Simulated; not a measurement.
# Cd3Pr5F2S2, PBE: a self-consistent calculation at fixed positions

Program: an electronic-structure code (development build), plane waves with its own PAW datasets. The cell is a stack of two films. It was generated, and needn't be a real material.

## Input

Lengths are in Å, energies in eV and positions fractional. Keys for the starting density, mixing and convergence are left out.

```yaml
crystal:
  lattice:
    - [3.942159, 0.022809, -0.040632]
    - [0.022809, 3.82384, 0.06714]
    - [-0.194591, 0.321543, 18.869272]
  atoms:
    - { symbol: Cd, position: [0.100898, 0.785746, 0.147054] }
    - { symbol: Cd, position: [0.103089, 0.794729, 0.346458] }
    - { symbol: Cd, position: [0.10607, 0.774146, 0.543768] }
    - { symbol: Pr, position: [0.593988, 0.282316, 0.046833] }
    - { symbol: Pr, position: [0.595733, 0.30187, 0.248276] }
    - { symbol: Pr, position: [0.603163, 0.287859, 0.44622] }
    - { symbol: F, position: [0.2888, 0.837416, 0.791252] }
    - { symbol: F, position: [0.778509, 0.363028, 0.790764] }
    - { symbol: S, position: [0.768196, 0.822178, 0.654217] }
    - { symbol: S, position: [0.303672, 0.31911, 0.926784] }
    - { symbol: Pr, position: [0.778741, 0.832459, 0.879879] }
    - { symbol: Pr, position: [0.301672, 0.330495, 0.705322] }
kpoints:
  mp_grid: { grid: [5, 5, 1], shift: [0.0, 0.0, 0.5] }
magnetization:
  spin_polarized: false
scf:
  occupations: { method: fermi_dirac }
  lower_state_search: "off"
hamiltonian:
  pseudopotentials: { kind: paw }
  xc: pbe
basis:
  ecutwfc: 420
```

## Result

- Free energy: -62866.1703 eV per cell, -5238.8475 eV per atom (its zero depends on the PAW datasets)
- Energy extrapolated to zero smearing: -62864.9435 eV per cell
- Valence electrons: 151
- k-points at the start of the run: 13
- Spin: not polarised

Electrons near each atom are the smooth valence density's integral over a sphere (radii in Å: Cd 1.40, Pr 1.40, F 0.96, S 1.32). The spheres may overlap, only waves up to 11 Å⁻¹ are summed, and the values aren't ionic charges.

| Atom | Electrons |
|---|---|
| Cd 1 | 18.81 |
| Cd 2 | 18.82 |
| Cd 3 | 18.80 |
| Pr 4 | 10.49 |
| Pr 5 | 10.40 |
| Pr 6 | 10.40 |
| F 7 | 6.72 |
| F 8 | 6.72 |
| S 9 | 5.42 |
| S 10 | 5.52 |
| Pr 11 | 10.42 |
| Pr 12 | 10.40 |

Long-wave Fourier components of the smooth valence density, as its integral over the cell times exp(-iG·r), in electrons:

| h k l | d, Å | Re | Im |
|---|---|---|---|
| 0 0 1 | 18.858 | -6.86 | -5.46 |
| 0 0 2 | 9.429 | -8.16 | 1.52 |
| 0 0 3 | 6.286 | -13.0 | -6.47 |
| 0 0 4 | 4.714 | -8.02 | -10.9 |
| 1 0 0 | 3.941 | 16.4 | -14.7 |
| 1 0 -1 | 3.874 | -6.20 | 19.8 |
| 1 0 1 | 3.842 | -16.8 | 2.05 |
| 0 1 0 | 3.822 | 3.81 | 24.3 |
| 0 0 5 | 3.772 | -8.87 | 23.1 |
| 0 1 1 | 3.771 | 7.47 | -15.7 |
| 0 1 -1 | 3.721 | -9.89 | -8.96 |
| 1 0 -2 | 3.664 | 10.6 | 8.85 |
| 1 0 2 | 3.610 | -9.42 | -2.79 |
| 0 1 2 | 3.586 | 6.04 | 2.94 |

This state isn't known to be the ground state.
